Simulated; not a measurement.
# N8Be4Si4, a composed functional: a self-consistent calculation at fixed positions

Program: an electronic-structure code (development build), plane waves with its own PAW datasets. The cell is a slab in vacuum. It was generated, and needn't be a real material.

## Input

Lengths are in Å, energies in eV and positions fractional. Keys for the starting density, mixing and convergence are left out.

```yaml
crystal:
  lattice:
    - [4.967122, 0.0, 0.0]
    - [-0.023715, -7.403169, 0.0]
    - [0.0, 0.0, 20.15805057]
  atoms:
    - { symbol: "N", position: [0.081586, 0.907539, 0.5106439] }
    - { symbol: "N", position: [0.916663, 0.551459, 0.55546646] }
    - { symbol: "N", position: [0.42, 0.398035, 0.50953985] }
    - { symbol: "N", position: [0.578803, 0.051455, 0.55474948] }
    - { symbol: Be, position: [0.077682, 0.441078, 0.48733849] }
    - { symbol: Be, position: [0.910137, 0.101376, 0.53408952] }
    - { symbol: Be, position: [0.413546, 0.954371, 0.48819795] }
    - { symbol: Be, position: [0.588909, 0.604746, 0.53369102] }
    - { symbol: "N", position: [0.080063, 0.596196, 0.42166776] }
    - { symbol: "N", position: [0.910918, 0.24391, 0.46659395] }
    - { symbol: "N", position: [0.416937, 0.097281, 0.42182319] }
    - { symbol: "N", position: [0.583579, 0.753533, 0.46553256] }
    - { symbol: Si, position: [0.079943, 0.749542, 0.5778126] }
    - { symbol: Si, position: [0.91417, 0.799066, 0.44417771] }
    - { symbol: Si, position: [0.41803, 0.248331, 0.57833224] }
    - { symbol: Si, position: [0.590152, 0.301538, 0.44323291] }
kpoints:
  mp_grid: { grid: [4, 3, 1], shift: [0.5, 0.5, 0.0] }
magnetization:
  spin_polarized: false
scf:
  occupations: { method: fermi_dirac }
  lower_state_search: "off"
hamiltonian:
  pseudopotentials: { kind: paw }
  xc: { exchange: r2scan, correlation: pbe }
efield:
  axis: 3
  dipole_correction: true
basis:
  ecutwfc: 500
```

## Result

- Free energy: -6004.7296 eV per cell, -375.2956 eV per atom (its zero depends on the PAW datasets)
- Energy extrapolated to zero smearing: -6004.5784 eV per cell
- Valence electrons: 64
- k-points at the start of the run: 6
- Spin: not polarised

Electrons near each atom are the smooth valence density's integral over a sphere (radii in Å: N 1.02, Be 1.31, Si 1.40). The spheres may overlap, only waves up to 11 Å⁻¹ are summed, and the values aren't ionic charges.

| Atom | Electrons |
|---|---|
| N 1 | 5.24 |
| N 2 | 4.99 |
| N 3 | 5.23 |
| N 4 | 5.01 |
| Be 5 | 3.23 |
| Be 6 | 2.87 |
| Be 7 | 3.46 |
| Be 8 | 2.65 |
| N 9 | 4.71 |
| N 10 | 5.01 |
| N 11 | 4.70 |
| N 12 | 4.95 |
| Si 13 | 4.03 |
| Si 14 | 4.62 |
| Si 15 | 4.07 |
| Si 16 | 4.71 |

Long-wave Fourier components of the smooth valence density, as its integral over the cell times exp(-iG·r), in electrons:

| h k l | d, Å | Re | Im |
|---|---|---|---|
| 0 0 1 | 20.158 | -59.4 | -1.33 |
| 0 0 2 | 10.079 | 47.2 | 2.49 |
| 0 1 0 | 7.403 | 0.47 | -0.34 |
| 0 1 1 | 6.949 | -0.47 | 0.35 |
| 0 1 -1 | 6.949 | -0.47 | 0.32 |
| 0 0 3 | 6.719 | -31.1 | -3.16 |
| 0 1 2 | 5.967 | 0.48 | -0.35 |
| 0 1 -2 | 5.967 | 0.47 | -0.31 |
| 0 0 4 | 5.040 | 15.6 | 3.04 |
| 0 1 3 | 4.976 | -0.47 | 0.35 |
| 0 1 -3 | 4.976 | -0.46 | 0.31 |
| 1 0 0 | 4.967 | -0.05 | 0.20 |
| 1 0 1 | 4.823 | -0.80 | -0.54 |
| 1 0 -1 | 4.823 | 0.91 | -0.60 |

This state isn't known to be the ground state.
